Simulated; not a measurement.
# Cr2S2, a composed functional: a self-consistent calculation at fixed positions

Program: an electronic-structure code (development build), plane waves with its own PAW datasets. The cell is strained, with displaced atoms. It was generated, and needn't be a real material.

## Input

Lengths are in Å, energies in eV and positions fractional. Keys for the starting density, mixing and convergence are left out.

```yaml
crystal:
  lattice:
    - [3.396708, 0.003499, 0.007836]
    - [-1.695324, 2.928129, 0.000399]
    - [0.013077, 0.008318, 5.666532]
  atoms:
    - { symbol: Cr, position: [0.023568, 0.034236, 0.009205], spin: 3.0 }
    - { symbol: Cr, position: [0.956712, 0.003628, 0.527012], spin: -3.0 }
    - { symbol: S, position: [0.350182, 0.665234, 0.284106], spin: 0.0 }
    - { symbol: S, position: [0.656671, 0.281611, 0.781502], spin: 0.0 }
kpoints:
  mp_grid: { grid: [4, 4, 2], shift: [0, 0, 0] }
magnetization:
  spin_polarized: true
scf:
  occupations: { method: fermi_dirac }
hamiltonian:
  pseudopotentials: { kind: paw }
  xc: { exchange: pbe, correlation: pbe, exx: { coeff: 0.094 } }
basis:
  ecutwfc: 420
```

## Result

The hybrid ran on the mesh above. Its free energy and density were then corrected to a 6×6×3 mesh, by adding the change that a PBE run showed between the two meshes.

- Free energy: -8561.1723 eV per cell, -2140.2931 eV per atom (its zero depends on the PAW datasets)
- Valence electrons: 40
- k-points at the start of the run: 20
- Spin: collinear
- Total spin moment of the cell: about 0.1 μB

Electrons near each atom are the smooth valence density's integral over a sphere (radii in Å: Cr 1.40, S 1.32). The spheres may overlap, only waves up to 11 Å⁻¹ are summed, and the values aren't ionic charges. The spin moments are the program's own, from other spheres that don't overlap.

| Atom | Electrons | Spin moment, μB |
|---|---|---|
| Cr 1 | 13.63 | 2.61 |
| Cr 2 | 13.66 | -2.52 |
| S 3 | 5.64 | 0.00 |
| S 4 | 5.78 | 0.00 |

Long-wave Fourier components of the smooth valence density, as the integral over the cell of the density times exp(-iG·r), in electrons:

| h k l | d, Å | Re | Im |
|---|---|---|---|
| 0 0 1 | 5.667 | 0.08 | 1.38 |
| 1 0 0 | 2.941 | 15.2 | 1.21 |
| 1 -1 0 | 2.936 | 15.3 | 3.89 |
| 0 1 0 | 2.930 | 16.5 | -2.52 |
| 0 0 2 | 2.833 | 13.1 | -2.09 |
| 1 0 1 | 2.616 | -3.31 | -1.89 |
| 1 -1 1 | 2.610 | 3.10 | -2.31 |
| 0 1 1 | 2.606 | 3.54 | -0.79 |
| 1 0 -1 | 2.605 | 4.02 | -3.86 |
| 1 -1 -1 | 2.604 | -2.36 | -2.80 |
| 0 1 -1 | 2.599 | -3.43 | -3.99 |
| 1 0 2 | 2.046 | 14.3 | -2.68 |
| 1 -1 2 | 2.041 | 14.4 | -1.13 |
| 0 1 2 | 2.040 | 13.3 | -4.74 |

This state isn't known to be the ground state. The atoms' spin moments are those before the correction to the finer mesh. A hybrid can settle in a wrong state on a partly filled d or f shell, so these values are doubtful.
